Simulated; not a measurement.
# I2O4Sr2Bi2, PBE: a self-consistent calculation at fixed positions

Program: an electronic-structure code (development build), plane waves with its own PAW datasets. The cell is strained, with displaced atoms. It was generated, and needn't be a real material.

## Input

Lengths are in Å, energies in eV and positions fractional. Keys for the starting density, mixing and convergence are left out.

```yaml
crystal:
  lattice:
    - [5.705379, -0.030127, 0.002298]
    - [2.887408, -6.792897, 0.070776]
    - [-0.002244, 0.05902, -5.66755]
  atoms:
    - { symbol: I, position: [0.724648, 0.501542, 0.745784], spin: 0.1 }
    - { symbol: I, position: [0.244273, 0.481226, 0.264542], spin: 0.1 }
    - { symbol: O, position: [0.216808, 0.018528, 0.008137], spin: 0.1 }
    - { symbol: O, position: [0.726145, 0.015397, 0.513978], spin: 0.1 }
    - { symbol: O, position: [0.757641, 0.990721, 0.984034], spin: 0.1 }
    - { symbol: O, position: [0.23768, 0.003462, 0.512075], spin: 0.1 }
    - { symbol: Sr, position: [0.403459, 0.200629, 0.753433], spin: 0.1 }
    - { symbol: Sr, position: [0.591337, 0.822414, 0.248765], spin: 0.1 }
    - { symbol: Bi, position: [0.068635, 0.848332, 0.736826], spin: 0.1 }
    - { symbol: Bi, position: [0.920614, 0.146287, 0.252443], spin: 0.1 }
kpoints:
  mp_grid: { grid: [4, 3, 3], shift: [0.0, 0.0, 0.5] }
magnetization:
  spin_polarized: true
scf:
  occupations: { method: fermi_dirac, width: 0.0538 }
hamiltonian:
  pseudopotentials: { kind: paw }
  xc: pbe
basis:
  ecutwfc: 420
total_charge: 1.0
```

## Result

- Free energy: -49192.5989 eV per cell, -4919.2599 eV per atom (its zero depends on the PAW datasets)
- Energy extrapolated to zero smearing: -49192.5668 eV per cell
- Valence electrons: 107
- k-points at the start of the run: 19
- Spin: collinear, with every site's spin moment under 0.01 μB

Electrons near each atom are the smooth valence density's integral over a sphere (radii in Å: I 1.40, O 0.95, Sr 1.40, Bi 1.40). The spheres may overlap, only waves up to 11 Å⁻¹ are summed, and the values aren't ionic charges.

| Atom | Electrons |
|---|---|
| I 1 | 15.06 |
| I 2 | 15.06 |
| O 3 | 5.66 |
| O 4 | 5.66 |
| O 5 | 5.66 |
| O 6 | 5.65 |
| Sr 7 | 8.17 |
| Sr 8 | 8.12 |
| Bi 9 | 12.72 |
| Bi 10 | 12.74 |

Long-wave Fourier components of the smooth valence density, as its integral over the cell times exp(-iG·r), in electrons:

| h k l | d, Å | Re | Im |
|---|---|---|---|
| 0 1 0 | 6.777 | 14.1 | -2.87 |
| 0 0 1 | 5.667 | -2.65 | 1.26 |
| 1 1 0 | 5.278 | 8.89 | 1.76 |
| 1 0 0 | 5.239 | 7.74 | 0.40 |
| 0 1 -1 | 4.392 | 7.44 | 0.00 |
| 0 1 1 | 4.303 | -5.43 | -0.40 |
| 1 1 -1 | 3.879 | -8.11 | -4.62 |
| 1 0 1 | 3.861 | -8.84 | -0.92 |
| 1 1 1 | 3.846 | 7.13 | 2.48 |
| 1 0 -1 | 3.833 | 10.2 | 3.18 |
| 1 2 0 | 3.560 | 6.59 | 0.17 |
| 1 -1 0 | 3.524 | 9.40 | 0.49 |
| 0 2 0 | 3.388 | 28.2 | 1.62 |
| 1 2 -1 | 3.037 | 44.5 | 4.19 |

This state isn't known to be the ground state.
